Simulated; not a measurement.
# BC4O4, r2SCAN: a self-consistent calculation at fixed positions

Program: an electronic-structure code (development build), plane waves with its own PAW datasets. The system is an isolated atom, molecule or cluster in a periodic box.

## Input

Lengths are in Å, energies in eV and positions fractional. Keys for the starting density, mixing and convergence are left out.

```yaml
crystal:
  lattice:
    - [13.596693, 0.0, 0.0]
    - [0.0, 13.015638, 0.0]
    - [0.0, 0.0, 13.370084]
  atoms:
    - { symbol: B, position: [0.492699197, 0.433739854, 0.465785181] }
    - { symbol: C, position: [0.467282599, 0.390095345, 0.577456739] }
    - { symbol: O, position: [0.445814704, 0.348710132, 0.660534294] }
    - { symbol: C, position: [0.595865476, 0.386209729, 0.432241225] }
    - { symbol: O, position: [0.666191999, 0.357589827, 0.399035934] }
    - { symbol: C, position: [0.510855595, 0.564821256, 0.486669521] }
    - { symbol: O, position: [0.517184536, 0.651289868, 0.486750242] }
    - { symbol: C, position: [0.397157571, 0.412513222, 0.390926175] }
    - { symbol: O, position: [0.333808001, 0.389265223, 0.339465706] }
kpoints:
  mp_grid: { grid: [1, 1, 1], shift: [0.0, 0.0, 0.0] }
magnetization:
  spin_polarized: true
scf:
  occupations: { method: fermi_dirac }
hamiltonian:
  pseudopotentials: { kind: paw }
  xc: r2scan
basis:
  ecutwfc: 500
```

## Result

- Free energy: -3425.9136 eV per cell, -380.6571 eV per atom (its zero depends on the PAW datasets)
- Energy extrapolated to zero smearing: -3425.8378 eV per cell
- Valence electrons: 43
- k-points at the start of the run: 1
- Spin: collinear
- Total spin moment of the cell: about 3.0 μB

Electrons near each atom are the smooth valence density's integral over a sphere (radii in Å: B 1.15, C 1.06, O 0.95). The spheres may overlap, only waves up to 11 Å⁻¹ are summed, and the values aren't ionic charges. The spin moments are the program's own, from other spheres that don't overlap.

| Atom | Electrons | Spin moment, μB |
|---|---|---|
| B 1 | 3.49 | 0.01 |
| C 2 | 4.36 | 0.19 |
| O 3 | 5.77 | 0.14 |
| C 4 | 5.11 | 0.10 |
| O 5 | 6.06 | 0.10 |
| C 6 | 4.93 | 0.11 |
| O 7 | 6.02 | 0.06 |
| C 8 | 4.92 | 0.11 |
| O 9 | 6.01 | 0.11 |

Long-wave Fourier components of the smooth valence density, as its integral over the cell times exp(-iG·r), in electrons:

| h k l | d, Å | Re | Im |
|---|---|---|---|
| 1 0 0 | 13.597 | -34.1 | -2.19 |
| 0 0 1 | 13.370 | -33.4 | -7.05 |
| 0 1 0 | 13.016 | -30.3 | -15.1 |
| 1 0 1 | 9.533 | 27.5 | 1.65 |
| 1 0 -1 | 9.533 | 27.0 | -2.83 |
| 1 1 0 | 9.402 | 22.2 | 11.8 |
| 1 -1 0 | 9.402 | 25.9 | -7.17 |
| 0 1 1 | 9.326 | 21.1 | 14.8 |
| 0 1 -1 | 9.326 | 26.4 | 2.96 |
| 1 1 1 | 7.691 | -19.1 | -8.63 |
| 1 1 -1 | 7.691 | -19.5 | -1.83 |
| 1 -1 1 | 7.691 | -18.4 | 3.33 |
| 1 -1 -1 | 7.691 | -20.8 | 6.38 |
| 2 0 0 | 6.798 | 15.6 | 3.67 |

This state isn't known to be the ground state.
